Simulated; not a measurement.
# K2Cl2B2F8, a composed functional: a self-consistent calculation at fixed positions

Program: an electronic-structure code (development build), plane waves with its own PAW datasets. The cell is a known structure type with other elements put in, at an estimated volume. It was generated, and needn't be a real material.

## Input

Lengths are in Å, energies in eV and positions fractional. Keys for the starting density, mixing and convergence are left out.

```yaml
crystal:
  lattice:
    - [5.183823, 0.0, 0.0]
    - [0.0, 9.271984, 0.0]
    - [0.0, 0.0, 4.693998]
  atoms:
    - { symbol: K, position: [0.0, 0.70204, 0.9777] }
    - { symbol: K, position: [0.5, 0.29796, 0.4777] }
    - { symbol: Cl, position: [0.5, 0.51853, 0.9849] }
    - { symbol: Cl, position: [0.0, 0.48147, 0.4849] }
    - { symbol: B, position: [0.5, 0.8673, 0.403] }
    - { symbol: B, position: [0.0, 0.1327, 0.903] }
    - { symbol: F, position: [0.5, 0.8561, 0.1041] }
    - { symbol: F, position: [0.0, 0.1439, 0.6041] }
    - { symbol: F, position: [0.2811, 0.7988, 0.468] }
    - { symbol: F, position: [0.2189, 0.2012, 0.968] }
    - { symbol: F, position: [0.7189, 0.7988, 0.468] }
    - { symbol: F, position: [0.7811, 0.2012, 0.968] }
    - { symbol: F, position: [0.5, 0.0085, 0.477] }
    - { symbol: F, position: [0.0, 0.9915, 0.977] }
kpoints:
  mp_grid: { grid: [4, 2, 4], shift: [0.0, 0.0, 0.5] }
magnetization:
  spin_polarized: false
scf:
  occupations: { method: methfessel_paxton, width: 0.1555 }
  lower_state_search: "off"
hamiltonian:
  pseudopotentials: { kind: paw }
  xc: { exchange: { slater: 0.82, rpw86: 0.18 }, correlation: pbe }
basis:
  ecutwfc: 420
```

## Result

- Free energy: -11681.9560 eV per cell, -834.4254 eV per atom (its zero depends on the PAW datasets)
- Energy extrapolated to zero smearing: -11681.9463 eV per cell
- Valence electrons: 94
- k-points at the start of the run: 12
- Spin: not polarised

Electrons near each atom are the smooth valence density's integral over a sphere (radii in Å: K 1.40, Cl 1.28, B 1.15, F 0.96). The spheres may overlap, only waves up to 11 Å⁻¹ are summed, and the values aren't ionic charges.

| Atom | Electrons |
|---|---|
| K 1 | 7.81 |
| K 2 | 7.81 |
| Cl 3 | 5.91 |
| Cl 4 | 5.91 |
| B 5 | 7.02 |
| B 6 | 7.02 |
| F 7 | 6.75 |
| F 8 | 6.75 |
| F 9 | 6.84 |
| F 10 | 6.84 |
| F 11 | 6.84 |
| F 12 | 6.84 |
| F 13 | 6.80 |
| F 14 | 6.80 |

Long-wave Fourier components of the smooth valence density, as its integral over the cell times exp(-iG·r), in electrons:

| h k l | d, Å | Re | Im |
|---|---|---|---|
| 0 1 0 | 9.272 | 16.3 | 0.00 |
| 0 2 0 | 4.636 | -12.5 | 0.00 |
| 1 1 0 | 4.525 | 0.00 | -5.09 |
| 1 -1 0 | 4.525 | 0.00 | 5.09 |
| 0 1 1 | 4.188 | 10.2 | -3.68 |
| 0 1 -1 | 4.188 | -10.2 | -3.68 |
| 1 0 1 | 3.479 | 12.0 | 12.0 |
| 1 0 -1 | 3.479 | 12.0 | -12.0 |
| 1 2 0 | 3.456 | 0.00 | -19.8 |
| 1 -2 0 | 3.456 | 0.00 | 19.8 |
| 0 2 1 | 3.299 | 11.7 | -12.8 |
| 0 2 -1 | 3.299 | -11.7 | -12.8 |
| 1 1 1 | 3.258 | 12.6 | 7.37 |
| 1 1 -1 | 3.258 | 12.6 | -7.37 |

This state isn't known to be the ground state.
